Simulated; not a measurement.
# YBe6Sn6, PBE: a self-consistent calculation at fixed positions

Program: an electronic-structure code (development build), plane waves with its own PAW datasets. The cell is a known structure type with other elements put in, at an estimated volume. It was generated, and needn't be a real material.

## Input

Lengths are in Å, energies in eV and positions fractional. Keys for the starting density, mixing and convergence are left out.

```yaml
crystal:
  lattice:
    - [2.680593, 4.642921, 0.0]
    - [-2.680593, 4.642921, 0.0]
    - [0.0, 0.0, 8.858201]
  atoms:
    - { symbol: "Y", position: [0.0, 0.0, 0.5] }
    - { symbol: Be, position: [0.5, 0.5, 0.25074] }
    - { symbol: Be, position: [0.5, 0.0, 0.25074] }
    - { symbol: Be, position: [0.0, 0.5, 0.25074] }
    - { symbol: Be, position: [0.0, 0.5, 0.74926] }
    - { symbol: Be, position: [0.5, 0.0, 0.74926] }
    - { symbol: Be, position: [0.5, 0.5, 0.74926] }
    - { symbol: Sn, position: [0.0, 0.0, 0.17046] }
    - { symbol: Sn, position: [0.0, 0.0, 0.82954] }
    - { symbol: Sn, position: [0.6667, 0.6666, 0.0] }
    - { symbol: Sn, position: [0.3334, 0.3333, 0.0] }
    - { symbol: Sn, position: [0.6667, 0.6666, 0.5] }
    - { symbol: Sn, position: [0.3334, 0.3333, 0.5] }
kpoints:
  mp_grid: { grid: [4, 4, 2], shift: [0.0, 0.0, 0.5] }
magnetization:
  spin_polarized: false
scf:
  occupations: { method: fermi_dirac, width: 0.096 }
  lower_state_search: "off"
hamiltonian:
  pseudopotentials: { kind: paw }
  xc: pbe
basis:
  ecutwfc: 420
```

## Result

- Free energy: -40545.2643 eV per cell, -3118.8665 eV per atom (its zero depends on the PAW datasets)
- Energy extrapolated to zero smearing: -40545.1847 eV per cell
- Valence electrons: 107
- k-points at the start of the run: 7
- Spin: not polarised

Electrons near each atom are the smooth valence density's integral over a sphere (radii in Å: Y 1.40, Be 1.31, Sn 1.40). The spheres may overlap, only waves up to 11 Å⁻¹ are summed, and the values aren't ionic charges.

| Atom | Electrons |
|---|---|
| Y 1 | 9.07 |
| Be 2 | 1.69 |
| Be 3 | 1.69 |
| Be 4 | 1.69 |
| Be 5 | 1.69 |
| Be 6 | 1.69 |
| Be 7 | 1.69 |
| Sn 8 | 12.34 |
| Sn 9 | 12.34 |
| Sn 10 | 12.35 |
| Sn 11 | 12.35 |
| Sn 12 | 12.47 |
| Sn 13 | 12.47 |

Long-wave Fourier components of the smooth valence density, as its integral over the cell times exp(-iG·r), in electrons:

| h k l | d, Å | Re | Im |
|---|---|---|---|
| 0 0 1 | 8.858 | 2.42 | 0.00 |
| 0 1 0 | 4.643 | 5.35 | -0.01 |
| 1 0 0 | 4.643 | 5.35 | 0.01 |
| 1 1 0 | 4.643 | 5.37 | 0.00 |
| 0 0 2 | 4.429 | 31.7 | 0.00 |
| 0 1 1 | 4.112 | 2.69 | 0.00 |
| 0 1 -1 | 4.112 | 2.69 | 0.00 |
| 1 0 1 | 4.112 | 2.69 | 0.00 |
| 1 0 -1 | 4.112 | 2.69 | 0.00 |
| 1 1 1 | 4.112 | 2.69 | 0.00 |
| 1 1 -1 | 4.112 | 2.69 | 0.00 |
| 0 1 2 | 3.205 | -19.7 | -0.01 |
| 0 1 -2 | 3.205 | -19.7 | -0.01 |
| 1 0 2 | 3.205 | -19.7 | 0.01 |

This state isn't known to be the ground state.
